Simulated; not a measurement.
# NaO2Ir, PBE0: a self-consistent calculation at fixed positions

Program: an electronic-structure code (development build), plane waves with its own PAW datasets. The cell is a known structure type with other elements put in, then strained and with its atoms displaced. It was generated, and needn't be a real material.

## Input

Lengths are in Å, energies in eV and positions fractional. Keys for the starting density, mixing and convergence are left out.

```yaml
crystal:
  lattice:
    - [3.163421, 0.006218, 0.013471]
    - [-1.576326, 2.77431, -0.017469]
    - [0.018923, -1.872322, 5.308506]
  atoms:
    - { symbol: Na, position: [0.010394, 0.01044, 0.032774], spin: 0.0 }
    - { symbol: O, position: [0.25751, 0.484282, 0.715619], spin: 0.0 }
    - { symbol: O, position: [0.733209, 0.498838, 0.299285], spin: 0.0 }
    - { symbol: Ir, position: [0.497511, 0.971542, 0.492272], spin: 1.0 }
kpoints:
  mp_grid: { grid: [4, 4, 2], shift: [0, 0, 0] }
magnetization:
  spin_polarized: true
scf:
  occupations: { method: fermi_dirac }
hamiltonian:
  pseudopotentials: { kind: paw }
  xc: pbe0
basis:
  ecutwfc: 420
```

## Result

The hybrid ran on the mesh above. Its free energy and density were then corrected to a 7×7×4 mesh, by adding the change that a PBE run showed between the two meshes.

- Free energy: -14554.2926 eV per cell, -3638.5731 eV per atom (its zero depends on the PAW datasets)
- Valence electrons: 38
- k-points at the start of the run: 20
- Spin: collinear, with every site's spin moment under 0.01 μB

Electrons near each atom are the smooth valence density's integral over a sphere (radii in Å: Na 1.40, O 0.95, Ir 1.40). The spheres may overlap, only waves up to 11 Å⁻¹ are summed, and the values aren't ionic charges.

| Atom | Electrons |
|---|---|
| Na 1 | 8.46 |
| O 2 | 5.64 |
| O 3 | 5.73 |
| Ir 4 | 15.99 |

Long-wave Fourier components of the smooth valence density, as its integral over the cell times exp(-iG·r), in electrons:

| h k l | d, Å | Re | Im |
|---|---|---|---|
| 0 0 1 | 5.301 | -9.08 | -2.15 |
| 0 1 -1 | 2.740 | -0.81 | -0.09 |
| 1 0 0 | 2.715 | -3.21 | -0.58 |
| 1 -1 0 | 2.699 | -1.40 | 1.41 |
| 0 0 2 | 2.651 | 7.26 | -1.02 |
| 0 1 0 | 2.616 | 6.64 | 0.70 |
| 1 -1 1 | 2.603 | 6.64 | -1.69 |
| 1 0 -1 | 2.599 | 7.11 | 0.01 |
| 0 1 -2 | 2.285 | 18.8 | 3.46 |
| 1 0 1 | 2.267 | 19.5 | -1.20 |
| 1 -1 -1 | 2.247 | 18.9 | -0.15 |
| 1 -1 2 | 2.089 | 1.24 | -2.07 |
| 0 1 1 | 2.084 | 1.09 | -2.87 |
| 1 0 -2 | 2.078 | 2.51 | 2.79 |

This state isn't known to be the ground state.
